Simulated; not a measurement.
# Pb2Au, r2SCAN: a self-consistent calculation at fixed positions

Program: an electronic-structure code (development build), plane waves with its own PAW datasets. The cell is a known structure type with other elements put in, at an estimated volume. It was generated, and needn't be a real material.

## Input

Lengths are in Å, energies in eV and positions fractional. Keys for the starting density, mixing and convergence are left out.

```yaml
crystal:
  lattice:
    - [2.093808, 3.626576, 0.0]
    - [-2.093808, 3.626576, 0.0]
    - [0.0, 0.0, 4.817564]
  atoms:
    - { symbol: Pb, position: [0.3333, 0.3334, 0.5] }
    - { symbol: Pb, position: [0.6666, 0.6667, 0.5] }
    - { symbol: Au, position: [0.0, 0.0, 0.0] }
kpoints:
  mp_grid: { grid: [5, 5, 4], shift: [0.0, 0.0, 0.5] }
magnetization:
  spin_polarized: false
scf:
  occupations: { method: gaussian, width: 0.2355 }
  lower_state_search: "off"
hamiltonian:
  pseudopotentials: { kind: paw }
  xc: r2scan
basis:
  ecutwfc: 500
```

## Result

- Free energy: -36999.4683 eV per cell, -12333.1561 eV per atom (its zero depends on the PAW datasets)
- Energy extrapolated to zero smearing: -36999.4589 eV per cell
- Valence electrons: 47
- k-points at the start of the run: 18
- Spin: not polarised

Electrons near each atom are the smooth valence density's integral over a sphere (radii in Å: Pb 1.40, Au 1.40). The spheres may overlap, only waves up to 11 Å⁻¹ are summed, and the values aren't ionic charges.

| Atom | Electrons |
|---|---|
| Pb 1 | 12.66 |
| Pb 2 | 12.66 |
| Au 3 | 17.76 |

Long-wave Fourier components of the smooth valence density, as its integral over the cell times exp(-iG·r), in electrons:

| h k l | d, Å | Re | Im |
|---|---|---|---|
| 0 0 1 | 4.818 | -5.58 | 0.00 |
| 0 1 0 | 3.627 | 4.70 | 0.00 |
| 1 0 0 | 3.627 | 4.70 | 0.00 |
| 1 1 0 | 3.627 | 4.70 | 0.00 |
| 0 1 1 | 2.897 | 18.6 | 0.00 |
| 0 1 -1 | 2.897 | 18.6 | 0.00 |
| 1 0 1 | 2.897 | 18.6 | 0.00 |
| 1 0 -1 | 2.897 | 18.6 | 0.00 |
| 1 1 1 | 2.897 | 18.6 | 0.00 |
| 1 1 -1 | 2.897 | 18.6 | 0.00 |
| 0 0 2 | 2.409 | 21.0 | 0.00 |
| 1 -1 0 | 2.094 | 16.7 | 0.01 |
| 1 2 0 | 2.094 | 16.7 | 0.00 |
| 2 1 0 | 2.094 | 16.7 | 0.00 |

This state isn't known to be the ground state.
